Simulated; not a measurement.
# Ga4Pr2, PBE: a self-consistent calculation at fixed positions

Program: an electronic-structure code (development build), plane waves with its own PAW datasets. The cell is strained, with displaced atoms. It was generated, and needn't be a real material.

## Input

Lengths are in Å, energies in eV and positions fractional. Keys for the starting density, mixing and convergence are left out.

```yaml
crystal:
  lattice:
    - [2.157705, 3.656251, -4.314193]
    - [-2.162499, 3.714076, 0.04767]
    - [2.070853, 3.716222, 4.322702]
  atoms:
    - { symbol: Ga, position: [0.404395, 0.351101, 0.916916] }
    - { symbol: Ga, position: [0.919114, 0.344417, 0.418072] }
    - { symbol: Ga, position: [0.077142, 0.669064, 0.584686] }
    - { symbol: Ga, position: [0.58352, 0.666845, 0.083819] }
    - { symbol: Pr, position: [0.989873, 0.003479, 0.999781] }
    - { symbol: Pr, position: [0.493845, 0.999037, 0.501059] }
kpoints:
  mp_grid: { grid: [3, 5, 3], shift: [0.0, 0.0, 0.0] }
magnetization:
  spin_polarized: false
scf:
  occupations: { method: fermi_dirac }
  lower_state_search: "off"
hamiltonian:
  pseudopotentials: { kind: paw }
  xc: pbe
basis:
  ecutwfc: 420
```

## Result

- Free energy: -29003.8142 eV per cell, -4833.9690 eV per atom (its zero depends on the PAW datasets)
- Energy extrapolated to zero smearing: -29003.3477 eV per cell
- Valence electrons: 78
- k-points at the start of the run: 23
- Spin: not polarised

Electrons near each atom are the smooth valence density's integral over a sphere (radii in Å: Ga 1.40, Pr 1.40). The spheres may overlap, only waves up to 11 Å⁻¹ are summed, and the values aren't ionic charges.

| Atom | Electrons |
|---|---|
| Ga 1 | 12.23 |
| Ga 2 | 12.24 |
| Ga 3 | 12.26 |
| Ga 4 | 12.22 |
| Pr 5 | 10.35 |
| Pr 6 | 10.34 |

Long-wave Fourier components of the smooth valence density, as its integral over the cell times exp(-iG·r), in electrons:

| h k l | d, Å | Re | Im |
|---|---|---|---|
| 1 0 0 | 5.632 | 0.78 | -0.26 |
| 0 0 1 | 5.574 | -0.01 | 0.21 |
| 1 0 -1 | 4.317 | -26.1 | -0.40 |
| 0 1 1 | 3.881 | -0.56 | -0.11 |
| 1 1 0 | 3.813 | -0.79 | 0.01 |
| 0 1 0 | 3.723 | -7.28 | 0.97 |
| 1 1 1 | 3.700 | -4.67 | 1.16 |
| 1 0 1 | 3.682 | -5.72 | 0.33 |
| 1 -1 -1 | 2.854 | 29.3 | 2.18 |
| 0 1 2 | 2.829 | 26.4 | -1.12 |
| 2 0 0 | 2.816 | 27.1 | 1.82 |
| 2 1 0 | 2.790 | 26.4 | 0.96 |
| 0 0 2 | 2.787 | 27.3 | -0.24 |
| 1 1 -1 | 2.786 | 28.3 | 0.10 |

This state isn't known to be the ground state.
